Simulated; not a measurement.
# CrKP2S7, PBE: a self-consistent calculation at fixed positions

Program: an electronic-structure code (development build), plane waves with its own PAW datasets. The cell is strained, with displaced atoms. It was generated, and needn't be a real material.

## Input

Lengths are in Å, energies in eV and positions fractional. Keys for the starting density, mixing and convergence are left out.

```yaml
crystal:
  lattice:
    - [4.043348, 4.783652, 0.249548]
    - [4.163015, -4.889958, -0.235993]
    - [0.833808, -0.327241, -5.953836]
  atoms:
    - { symbol: Cr, position: [0.499689, 0.516576, 0.010319] }
    - { symbol: K, position: [0.089479, 0.905649, 0.501694] }
    - { symbol: P, position: [0.029724, 0.35091, 0.927765] }
    - { symbol: P, position: [0.645605, 0.937736, 0.085023] }
    - { symbol: S, position: [0.806231, 0.470748, 0.768906] }
    - { symbol: S, position: [0.540428, 0.200902, 0.228705] }
    - { symbol: S, position: [0.512008, 0.859059, 0.82329] }
    - { symbol: S, position: [0.159085, 0.49817, 0.178992] }
    - { symbol: S, position: [0.310513, 0.377465, 0.714592] }
    - { symbol: S, position: [0.62635, 0.690726, 0.293183] }
    - { symbol: S, position: [0.972562, 0.014695, 0.999568] }
kpoints:
  mp_grid: { grid: [3, 3, 3], shift: [0.0, 0.5, 0.5] }
magnetization:
  spin_polarized: false
scf:
  occupations: { method: fermi_dirac }
  lower_state_search: "off"
hamiltonian:
  pseudopotentials: { kind: paw }
  xc: pbe
basis:
  ecutwfc: 420
```

## Result

- Free energy: -12744.5875 eV per cell, -1158.5989 eV per atom (its zero depends on the PAW datasets)
- Energy extrapolated to zero smearing: -12744.4594 eV per cell
- Valence electrons: 75
- k-points at the start of the run: 14
- Spin: not polarised

Electrons near each atom are the smooth valence density's integral over a sphere (radii in Å: Cr 1.40, K 1.40, P 1.39, S 1.32). The spheres may overlap, only waves up to 11 Å⁻¹ are summed, and the values aren't ionic charges.

| Atom | Electrons |
|---|---|
| Cr 1 | 13.81 |
| K 2 | 7.82 |
| P 3 | 5.73 |
| P 4 | 6.10 |
| S 5 | 5.62 |
| S 6 | 5.37 |
| S 7 | 5.69 |
| S 8 | 5.50 |
| S 9 | 5.39 |
| S 10 | 5.79 |
| S 11 | 5.61 |

Long-wave Fourier components of the smooth valence density, as its integral over the cell times exp(-iG·r), in electrons:

| h k l | d, Å | Re | Im |
|---|---|---|---|
| 0 1 0 | 6.245 | -10.6 | 2.69 |
| 1 0 0 | 6.179 | -10.6 | 0.12 |
| 0 0 1 | 5.932 | 19.5 | -0.93 |
| 1 -1 0 | 4.816 | 14.9 | 5.41 |
| 0 1 1 | 4.723 | -9.75 | -5.91 |
| 1 0 1 | 4.361 | -10.1 | 8.85 |
| 1 0 -1 | 4.202 | -13.6 | 0.95 |
| 1 1 0 | 4.064 | 7.82 | -0.53 |
| 0 1 -1 | 3.975 | -13.4 | -1.46 |
| 1 -1 -1 | 3.943 | 5.90 | 14.1 |
| 1 1 1 | 3.587 | 9.86 | -2.10 |
| 1 -1 1 | 3.563 | 6.69 | 11.1 |
| 1 1 -1 | 3.159 | -1.80 | -0.07 |
| 0 2 0 | 3.123 | 15.3 | 8.39 |

This state isn't known to be the ground state.
